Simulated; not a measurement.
# Rh8Sr4H, PBE: a self-consistent calculation at fixed positions

Program: an electronic-structure code (development build), plane waves with its own PAW datasets. The cell is a crystal's, with a point defect. It was generated, and needn't be a real material.

## Input

Lengths are in Å, energies in eV and positions fractional. Keys for the starting density, mixing and convergence are left out.

```yaml
crystal:
  lattice:
    - [-7.609064, 3.950915, 3.909037]
    - [3.899903, 0.033433, 4.066345]
    - [3.797022, 3.799583, 0.136313]
  atoms:
    - { symbol: Rh, position: [0.323731, 0.940827, 0.92275] }
    - { symbol: Rh, position: [0.80409, 0.435031, 0.423143] }
    - { symbol: Rh, position: [0.063122, 0.69227, 0.669197] }
    - { symbol: Rh, position: [0.57001, 0.241445, 0.144659] }
    - { symbol: Rh, position: [0.314762, 0.950705, 0.432146] }
    - { symbol: Rh, position: [0.812404, 0.433773, 0.913587] }
    - { symbol: Rh, position: [0.322019, 0.448053, 0.923052] }
    - { symbol: Rh, position: [0.797874, 0.926813, 0.429897] }
    - { symbol: Sr, position: [0.98895, 0.008092, 0.995453] }
    - { symbol: Sr, position: [0.491636, 0.491029, 0.492332] }
    - { symbol: Sr, position: [0.122577, 0.389111, 0.360312] }
    - { symbol: Sr, position: [0.616074, 0.856771, 0.882903] }
    - { symbol: H, position: [0.255414, 0.733966, 0.769053] }
kpoints:
  mp_grid: { grid: [2, 4, 4], shift: [0.5, 0.0, 0.5] }
magnetization:
  spin_polarized: false
scf:
  occupations: { method: fermi_dirac }
  lower_state_search: "off"
hamiltonian:
  pseudopotentials: { kind: paw }
  xc: pbe
basis:
  ecutwfc: 420
```

## Result

- Free energy: -65418.2798 eV per cell, -5032.1754 eV per atom (its zero depends on the PAW datasets)
- Energy extrapolated to zero smearing: -65418.0582 eV per cell
- Valence electrons: 177
- k-points at the start of the run: 16
- Spin: not polarised

Electrons near each atom are the smooth valence density's integral over a sphere (radii in Å: Rh 1.40, Sr 1.40, H 0.66). The spheres may overlap, only waves up to 11 Å⁻¹ are summed, and the values aren't ionic charges.

| Atom | Electrons |
|---|---|
| Rh 1 | 16.37 |
| Rh 2 | 16.23 |
| Rh 3 | 16.30 |
| Rh 4 | 16.29 |
| Rh 5 | 16.34 |
| Rh 6 | 16.26 |
| Rh 7 | 16.46 |
| Rh 8 | 16.19 |
| Sr 9 | 8.17 |
| Sr 10 | 8.23 |
| Sr 11 | 8.16 |
| Sr 12 | 8.24 |
| H 13 | 0.91 |

Long-wave Fourier components of the smooth valence density, as its integral over the cell times exp(-iG·r), in electrons:

| h k l | d, Å | Re | Im |
|---|---|---|---|
| 1 0 0 | 8.990 | -4.33 | 1.35 |
| 0 1 0 | 4.788 | -5.33 | 0.07 |
| 1 -1 -1 | 4.669 | 0.55 | 5.43 |
| 0 1 1 | 4.559 | -25.5 | -25.6 |
| 0 0 1 | 4.558 | 1.54 | 3.17 |
| 1 -1 0 | 4.511 | -22.9 | -27.0 |
| 2 0 0 | 4.495 | -25.8 | 25.7 |
| 1 0 -1 | 4.354 | -30.5 | -19.0 |
| 1 1 0 | 3.989 | 4.49 | -0.83 |
| 1 0 1 | 3.827 | -1.39 | 0.07 |
| 2 -1 -1 | 3.824 | 1.99 | 0.51 |
| 1 1 1 | 3.649 | 4.95 | -0.83 |
| 2 -1 0 | 3.549 | -2.25 | 3.99 |
| 2 0 -1 | 3.490 | 8.97 | -0.11 |

This state isn't known to be the ground state.
